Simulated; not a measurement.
# H8Ba2Mg4, r2SCAN: a self-consistent calculation at fixed positions

Program: an electronic-structure code (development build), plane waves with its own PAW datasets. The cell is a known structure type with other elements put in, at an estimated volume. It was generated, and needn't be a real material.

## Input

Lengths are in Å, energies in eV and positions fractional. Keys for the starting density, mixing and convergence are left out.

```yaml
crystal:
  lattice:
    - [3.901914, 4.684983, 0.0]
    - [3.901914, -4.684983, 0.0]
    - [0.0, 0.0, -5.373458]
  atoms:
    - { symbol: H, position: [0.277, 0.723, 0.515] }
    - { symbol: H, position: [0.723, 0.277, 0.015] }
    - { symbol: H, position: [0.723, 0.277, 0.485] }
    - { symbol: H, position: [0.277, 0.723, 0.985] }
    - { symbol: Ba, position: [0.135, 0.865, 0.75] }
    - { symbol: Ba, position: [0.865, 0.135, 0.25] }
    - { symbol: H, position: [0.8779, 0.6541, 0.75] }
    - { symbol: H, position: [0.1221, 0.3459, 0.25] }
    - { symbol: H, position: [0.6541, 0.8779, 0.25] }
    - { symbol: H, position: [0.3459, 0.1221, 0.75] }
    - { symbol: Mg, position: [0.649, 0.931, 0.75] }
    - { symbol: Mg, position: [0.351, 0.069, 0.25] }
    - { symbol: Mg, position: [0.931, 0.649, 0.25] }
    - { symbol: Mg, position: [0.069, 0.351, 0.75] }
kpoints:
  mp_grid: { grid: [3, 3, 4], shift: [0.0, 0.0, 0.5] }
magnetization:
  spin_polarized: false
scf:
  occupations: { method: fermi_dirac }
  lower_state_search: "off"
hamiltonian:
  pseudopotentials: { kind: paw }
  xc: r2scan
basis:
  ecutwfc: 500
```

## Result

- Free energy: -19746.0992 eV per cell, -1410.4357 eV per atom (its zero depends on the PAW datasets)
- Energy extrapolated to zero smearing: -19746.0431 eV per cell
- Valence electrons: 68
- k-points at the start of the run: 8
- Spin: not polarised

Electrons near each atom are the smooth valence density's integral over a sphere (radii in Å: H 0.66, Ba 1.40, Mg 1.40). The spheres may overlap, only waves up to 11 Å⁻¹ are summed, and the values aren't ionic charges.

| Atom | Electrons |
|---|---|
| H 1 | 0.69 |
| H 2 | 0.69 |
| H 3 | 0.69 |
| H 4 | 0.69 |
| Ba 5 | 8.08 |
| Ba 6 | 8.08 |
| H 7 | 0.67 |
| H 8 | 0.67 |
| H 9 | 0.67 |
| H 10 | 0.67 |
| Mg 11 | 8.81 |
| Mg 12 | 8.81 |
| Mg 13 | 8.81 |
| Mg 14 | 8.81 |

Long-wave Fourier components of the smooth valence density, as its integral over the cell times exp(-iG·r), in electrons:

| h k l | d, Å | Re | Im |
|---|---|---|---|
| 0 1 0 | 5.997 | 15.0 | 0.00 |
| 1 0 0 | 5.997 | 15.0 | 0.00 |
| 1 -1 0 | 4.685 | -10.9 | 0.00 |
| 0 1 1 | 4.002 | -2.20 | 0.00 |
| 0 1 -1 | 4.002 | 2.20 | 0.00 |
| 1 0 1 | 4.002 | 2.20 | 0.00 |
| 1 0 -1 | 4.002 | -2.20 | 0.00 |
| 1 1 0 | 3.902 | -16.7 | 0.00 |
| 1 -1 1 | 3.531 | -17.2 | 0.00 |
| 1 -1 -1 | 3.531 | 17.2 | 0.00 |
| 0 2 0 | 2.998 | 0.73 | 0.00 |
| 2 0 0 | 2.998 | 0.73 | 0.00 |
| 2 -1 0 | 2.900 | -10.1 | 0.00 |
| 1 -2 0 | 2.900 | -10.1 | 0.00 |

This state isn't known to be the ground state.
